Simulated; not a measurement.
# AgSb2S12, a composed functional: a self-consistent calculation at fixed positions

Program: an electronic-structure code (development build), plane waves with its own PAW datasets. The cell is a known structure type with other elements put in, at an estimated volume. It was generated, and needn't be a real material.

## Input

Lengths are in Å, energies in eV and positions fractional. Keys for the starting density, mixing and convergence are left out.

```yaml
crystal:
  lattice:
    - [6.135873, 0.0, 0.0]
    - [2.684268, 5.833331, 0.0]
    - [0.176359, 2.707113, 9.948148]
  atoms:
    - { symbol: Ag, position: [0.5, 0.5, 0.5] }
    - { symbol: Sb, position: [0.73221, 0.01298, 0.234] }
    - { symbol: Sb, position: [0.26779, 0.98702, 0.766] }
    - { symbol: S, position: [0.3479, 0.2279, 0.2258] }
    - { symbol: S, position: [0.6521, 0.7721, 0.7742] }
    - { symbol: S, position: [0.7739, 0.2253, 0.3719] }
    - { symbol: S, position: [0.2261, 0.7747, 0.6281] }
    - { symbol: S, position: [0.6906, 0.773, 0.1338] }
    - { symbol: S, position: [0.3094, 0.227, 0.8662] }
    - { symbol: S, position: [0.7935, 0.2401, 0.0606] }
    - { symbol: S, position: [0.2065, 0.7599, 0.9394] }
    - { symbol: S, position: [0.6922, 0.7728, 0.431] }
    - { symbol: S, position: [0.3078, 0.2272, 0.569] }
    - { symbol: S, position: [0.1209, 0.792, 0.2899] }
    - { symbol: S, position: [0.8791, 0.208, 0.7101] }
kpoints:
  mp_grid: { grid: [3, 3, 2], shift: [0.5, 0.5, 0.5] }
magnetization:
  spin_polarized: false
scf:
  occupations: { method: methfessel_paxton, width: 0.1275 }
  lower_state_search: "off"
hamiltonian:
  pseudopotentials: { kind: paw }
  xc: { exchange: r2scan, correlation: pbe }
basis:
  ecutwfc: 500
```

## Result

- Free energy: -31451.6244 eV per cell, -2096.7750 eV per atom (its zero depends on the PAW datasets)
- Energy extrapolated to zero smearing: -31451.6253 eV per cell
- Valence electrons: 121
- k-points at the start of the run: 9
- Spin: not polarised

Electrons near each atom are the smooth valence density's integral over a sphere (radii in Å: Ag 1.40, Sb 1.40, S 1.32). The spheres may overlap, only waves up to 11 Å⁻¹ are summed, and the values aren't ionic charges.

| Atom | Electrons |
|---|---|
| Ag 1 | 18.04 |
| Sb 2 | 14.36 |
| Sb 3 | 14.36 |
| S 4 | 5.25 |
| S 5 | 5.25 |
| S 6 | 5.26 |
| S 7 | 5.26 |
| S 8 | 5.28 |
| S 9 | 5.28 |
| S 10 | 5.28 |
| S 11 | 5.28 |
| S 12 | 5.23 |
| S 13 | 5.23 |
| S 14 | 5.27 |
| S 15 | 5.27 |

Long-wave Fourier components of the smooth valence density, as its integral over the cell times exp(-iG·r), in electrons:

| h k l | d, Å | Re | Im |
|---|---|---|---|
| 0 0 1 | 9.948 | -16.4 | 0.00 |
| 0 1 0 | 5.629 | 16.7 | 0.00 |
| 0 1 1 | 5.565 | 16.0 | 0.00 |
| 1 0 0 | 5.548 | -20.6 | 0.00 |
| 1 1 0 | 5.219 | 15.4 | 0.00 |
| 1 0 -1 | 5.059 | -14.2 | 0.00 |
| 0 0 2 | 4.974 | -12.6 | 0.00 |
| 1 1 1 | 4.941 | 13.8 | 0.00 |
| 1 0 1 | 4.657 | 43.6 | 0.00 |
| 0 1 -1 | 4.426 | 18.2 | 0.00 |
| 1 1 -1 | 4.357 | -41.6 | 0.00 |
| 0 1 2 | 4.335 | -41.1 | 0.00 |
| 1 1 2 | 3.910 | 18.9 | 0.00 |
| 1 0 -2 | 3.896 | -16.9 | 0.00 |

This state isn't known to be the ground state.
